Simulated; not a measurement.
# Mn2V2As2, a composed functional: a self-consistent calculation at fixed positions

Program: an electronic-structure code (development build), plane waves with its own PAW datasets. The cell is a known structure type with other elements put in, at an estimated volume. It was generated, and needn't be a real material.

## Input

Lengths are in Å, energies in eV and positions fractional. Keys for the starting density, mixing and convergence are left out.

```yaml
crystal:
  lattice:
    - [0.0, 3.69040351, 0.0]
    - [3.69040351, 0.0, 0.0]
    - [1.84520176, 1.84520176, -7.20119063]
  atoms:
    - { symbol: Mn, position: [0.32097, 0.32097, 0.35806] }
    - { symbol: Mn, position: [0.67903, 0.67903, 0.64194] }
    - { symbol: V, position: [0.5, 0.0, 0.0] }
    - { symbol: V, position: [0.0, 0.5, 0.0] }
    - { symbol: As, position: [0.13029, 0.13029, 0.73942] }
    - { symbol: As, position: [0.86971, 0.86971, 0.26058] }
kpoints:
  mp_grid: { grid: [5, 5, 3], shift: [0.0, 0.0, 0.5] }
magnetization:
  spin_polarized: false
scf:
  occupations: { method: fermi_dirac, width: 0.1272 }
  lower_state_search: "off"
hamiltonian:
  pseudopotentials: { kind: paw }
  xc: { exchange: { rpw86: 0.43, rpbe: 0.57 }, correlation: vwn5 }
basis:
  ecutwfc: 420
```

## Result

- Free energy: -23594.8072 eV per cell, -3932.4679 eV per atom (its zero depends on the PAW datasets)
- Energy extrapolated to zero smearing: -23594.4793 eV per cell
- Valence electrons: 86
- k-points at the start of the run: 24
- Spin: not polarised

Electrons near each atom are the smooth valence density's integral over a sphere (radii in Å: Mn 1.40, V 1.40, As 1.40). The spheres may overlap, only waves up to 11 Å⁻¹ are summed, and the values aren't ionic charges.

| Atom | Electrons |
|---|---|
| Mn 1 | 14.16 |
| Mn 2 | 14.16 |
| V 3 | 12.32 |
| V 4 | 12.32 |
| As 5 | 14.30 |
| As 6 | 14.30 |

Long-wave Fourier components of the smooth valence density, as its integral over the cell times exp(-iG·r), in electrons:

| h k l | d, Å | Re | Im |
|---|---|---|---|
| 0 0 1 | 7.201 | 4.43 | 0.00 |
| 0 0 2 | 3.601 | -8.21 | 0.00 |
| 0 1 0 | 3.575 | 5.28 | 0.00 |
| 0 1 1 | 3.575 | 5.28 | 0.00 |
| 1 0 0 | 3.575 | 5.28 | 0.00 |
| 1 0 1 | 3.575 | 5.28 | 0.00 |
| 0 1 2 | 2.926 | 4.62 | 0.00 |
| 0 1 -1 | 2.926 | 4.62 | 0.00 |
| 1 0 2 | 2.926 | 4.62 | 0.00 |
| 1 0 -1 | 2.926 | 4.62 | 0.00 |
| 1 1 1 | 2.610 | 22.4 | 0.00 |
| 1 -1 0 | 2.610 | 22.4 | 0.00 |
| 1 1 0 | 2.453 | -26.6 | 0.00 |
| 1 1 2 | 2.453 | -26.6 | 0.00 |

This state isn't known to be the ground state.
